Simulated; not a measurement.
# Pb2F2Br2, Hartree-Fock: a self-consistent calculation at fixed positions

Program: an electronic-structure code (development build), plane waves with its own PAW datasets. The cell matches entry 1010469 of the Crystallography Open Database, at 1.028 times its volume per atom.

## Input

Lengths are in Å, energies in eV and positions fractional. Keys for the starting density, mixing and convergence are left out.

```yaml
crystal:
  lattice:
    - [4.218432, 0.0, 0.0]
    - [0.0, 4.218432, 0.0]
    - [0.0, 0.0, 7.659784]
  atoms:
    - { symbol: Pb, position: [0.0, 0.5, 0.195] }
    - { symbol: Pb, position: [0.5, 0.0, 0.805] }
    - { symbol: F, position: [0.0, 0.0, 0.0] }
    - { symbol: F, position: [0.5, 0.5, 0.0] }
    - { symbol: Br, position: [0.0, 0.5, 0.65] }
    - { symbol: Br, position: [0.5, 0.0, 0.35] }
kpoints:
  mp_grid: { grid: [3, 3, 1], shift: [0, 0, 0] }
magnetization:
  spin_polarized: false
scf:
  occupations: { method: gaussian, width: 0.0204 }
hamiltonian:
  pseudopotentials: { kind: paw }
  xc: hf
basis:
  ecutwfc: 420
```

## Result

The hybrid ran on the mesh above. Its free energy and density were then corrected to a 4×4×3 mesh, by adding the change that a PBE run showed between the two meshes.

- Free energy: -30635.1160 eV per cell, -5105.8527 eV per atom (its zero depends on the PAW datasets)
- Valence electrons: 56
- k-points at the start of the run: 3
- Spin: not polarised

Electrons near each atom are the smooth valence density's integral over a sphere (radii in Å: Pb 1.40, F 0.96, Br 1.40). The spheres may overlap, only waves up to 11 Å⁻¹ are summed, and the values aren't ionic charges.

| Atom | Electrons |
|---|---|
| Pb 1 | 11.60 |
| Pb 2 | 11.60 |
| F 3 | 6.82 |
| F 4 | 6.82 |
| Br 5 | 6.18 |
| Br 6 | 6.18 |

Long-wave Fourier components of the smooth valence density, as its integral over the cell times exp(-iG·r), in electrons:

| h k l | d, Å | Re | Im |
|---|---|---|---|
| 0 0 1 | 7.660 | 14.6 | 0.00 |
| 0 0 2 | 3.830 | -4.22 | 0.00 |
| 0 1 1 | 3.695 | 0.00 | 10.1 |
| 0 1 -1 | 3.695 | 0.00 | -10.1 |
| 1 0 1 | 3.695 | 0.00 | -10.1 |
| 1 0 -1 | 3.695 | 0.00 | 10.1 |
| 1 1 0 | 2.983 | -9.34 | 0.00 |
| 1 -1 0 | 2.983 | -9.34 | 0.00 |
| 0 1 2 | 2.836 | 0.00 | 13.8 |
| 0 1 -2 | 2.836 | 0.00 | -13.8 |
| 1 0 2 | 2.836 | 0.00 | -13.8 |
| 1 0 -2 | 2.836 | 0.00 | 13.8 |
| 1 1 1 | 2.780 | 9.00 | 0.00 |
| 1 1 -1 | 2.780 | 9.00 | 0.00 |

This state isn't known to be the ground state.
